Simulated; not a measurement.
# Ge4Fe4, a composed functional: a self-consistent calculation at fixed positions

Program: an electronic-structure code (development build), plane waves with its own PAW datasets. The cell is strained, with displaced atoms. It was generated, and needn't be a real material.

## Input

Lengths are in Å, energies in eV and positions fractional. Keys for the starting density, mixing and convergence are left out.

```yaml
crystal:
  lattice:
    - [4.805618, 0.05309, 0.030472]
    - [0.05309, 4.801442, -0.021795]
    - [0.030472, -0.021795, 4.784233]
  atoms:
    - { symbol: Ge, position: [0.851922, 0.771257, 0.848203] }
    - { symbol: Ge, position: [0.682261, 0.189525, 0.339464] }
    - { symbol: Ge, position: [0.345032, 0.652336, 0.212544] }
    - { symbol: Ge, position: [0.165983, 0.369446, 0.653113] }
    - { symbol: Fe, position: [0.13654, 0.07202, 0.172112] }
    - { symbol: Fe, position: [0.309428, 0.849222, 0.603418] }
    - { symbol: Fe, position: [0.623092, 0.365191, 0.836491] }
    - { symbol: Fe, position: [0.877256, 0.627165, 0.349376] }
kpoints:
  mp_grid: { grid: [2, 2, 2], shift: [0, 0, 0] }
magnetization:
  spin_polarized: false
scf:
  occupations: { method: fermi_dirac }
hamiltonian:
  pseudopotentials: { kind: paw }
  xc: { preset: r2scan0, exx: 0.168 }
basis:
  ecutwfc: 500
```

## Result

The hybrid ran on the mesh above. Its free energy and density were then corrected to a 4×4×4 mesh, by adding the change that an r2SCAN run showed between the two meshes.

- Free energy: -35138.1262 eV per cell, -4392.2658 eV per atom (its zero depends on the PAW datasets)
- Valence electrons: 120
- k-points at the start of the run: 8
- Spin: not polarised

Electrons near each atom are the smooth valence density's integral over a sphere (radii in Å: Ge 1.40, Fe 1.40). The spheres may overlap, only waves up to 11 Å⁻¹ are summed, and the values aren't ionic charges.

| Atom | Electrons |
|---|---|
| Ge 1 | 13.22 |
| Ge 2 | 13.14 |
| Ge 3 | 13.58 |
| Ge 4 | 13.26 |
| Fe 5 | 15.90 |
| Fe 6 | 16.15 |
| Fe 7 | 15.89 |
| Fe 8 | 16.15 |

Long-wave Fourier components of the smooth valence density, as its integral over the cell times exp(-iG·r), in electrons:

| h k l | d, Å | Re | Im |
|---|---|---|---|
| 1 0 0 | 4.804 | 5.56 | -3.84 |
| 0 1 0 | 4.800 | -7.16 | 6.57 |
| 0 0 1 | 4.784 | -8.97 | -5.41 |
| 1 1 0 | 3.434 | 10.0 | -3.92 |
| 1 0 1 | 3.412 | -2.36 | 1.09 |
| 0 1 -1 | 3.404 | -0.57 | 4.47 |
| 0 1 1 | 3.373 | 3.89 | -10.7 |
| 1 0 -1 | 3.368 | 0.61 | 13.1 |
| 1 -1 0 | 3.359 | -3.19 | -18.3 |
| 1 1 1 | 2.793 | 3.23 | -6.18 |
| 1 1 -1 | 2.786 | 14.0 | 9.52 |
| 1 -1 1 | 2.769 | 22.8 | -0.40 |
| 1 -1 -1 | 2.729 | 17.3 | -8.57 |
| 2 0 0 | 2.402 | -23.2 | -0.75 |

This state isn't known to be the ground state.
